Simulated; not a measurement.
# FeF3, PBEsol +U: a self-consistent calculation at fixed positions

Program: an electronic-structure code (development build), plane waves with its own PAW datasets. The cell is a known structure type with other elements put in, at an estimated volume. It was generated, and needn't be a real material.

## Input

Lengths are in Å, energies in eV and positions fractional. Keys for the starting density, mixing and convergence are left out.

```yaml
crystal:
  lattice:
    - [3.82948833, 0.0, 0.0]
    - [0.0, 3.82948833, 0.0]
    - [0.0, 0.0, 3.82948833]
  atoms:
    - { symbol: Fe, position: [0.0, 0.0, 0.0], spin: 5.0 }
    - { symbol: F, position: [0.5, 0.0, 0.0] }
    - { symbol: F, position: [0.0, 0.5, 0.0] }
    - { symbol: F, position: [0.0, 0.0, 0.5] }
kpoints:
  mp_grid: { grid: [5, 5, 5], shift: [0.0, 0.0, 0.0] }
magnetization:
  spin_polarized: true
scf:
  occupations: { method: fermi_dirac, width: 0.0182 }
hamiltonian:
  pseudopotentials: { kind: paw }
  xc: pbesol
  hubbard:
    projectors: all-electron-ortho-atomic
    sites: [{ species: Fe, l: d, u_eff: 4.95 }]
basis:
  ecutwfc: 420
```

## Result

- Free energy: -6848.4875 eV per cell, -1712.1219 eV per atom (its zero depends on the PAW datasets)
- Energy extrapolated to zero smearing: -6848.4875 eV per cell
- Valence electrons: 37
- k-points at the start of the run: 10
- Spin: collinear
- Total spin moment of the cell: about 5.0 μB

Electrons near each atom are the smooth valence density's integral over a sphere (radii in Å: Fe 1.40, F 0.96). The spheres may overlap, only waves up to 11 Å⁻¹ are summed, and the values aren't ionic charges. The spin moments are the program's own, from other spheres that don't overlap.

| Atom | Electrons | Spin moment, μB |
|---|---|---|
| Fe 1 | 16.05 | 4.07 |
| F 2 | 6.76 | 0.16 |
| F 3 | 6.76 | 0.16 |
| F 4 | 6.76 | 0.16 |

Eigenvalues of the Hubbard occupation matrices (spin up; spin down):

- Fe 1 3d: 0.99 0.99 0.99 0.99 0.99; 0.09 0.09 0.09 0.18 0.18

Long-wave Fourier components of the smooth valence density, as its integral over the cell times exp(-iG·r), in electrons:

| h k l | d, Å | Re | Im |
|---|---|---|---|
| 0 0 1 | 3.829 | 18.3 | 0.00 |
| 0 1 0 | 3.829 | 18.3 | 0.00 |
| 1 0 0 | 3.829 | 18.3 | 0.00 |
| 0 1 1 | 2.708 | 5.22 | 0.00 |
| 0 1 -1 | 2.708 | 5.22 | 0.00 |
| 1 0 1 | 2.708 | 5.22 | 0.00 |
| 1 0 -1 | 2.708 | 5.22 | 0.00 |
| 1 1 0 | 2.708 | 5.22 | 0.00 |
| 1 -1 0 | 2.708 | 5.22 | 0.00 |
| 1 1 1 | 2.211 | -4.16 | 0.00 |
| 1 1 -1 | 2.211 | -4.16 | 0.00 |
| 1 -1 1 | 2.211 | -4.16 | 0.00 |
| 1 -1 -1 | 2.211 | -4.16 | 0.00 |
| 0 0 2 | 1.915 | 19.4 | 0.00 |

This state isn't known to be the ground state.
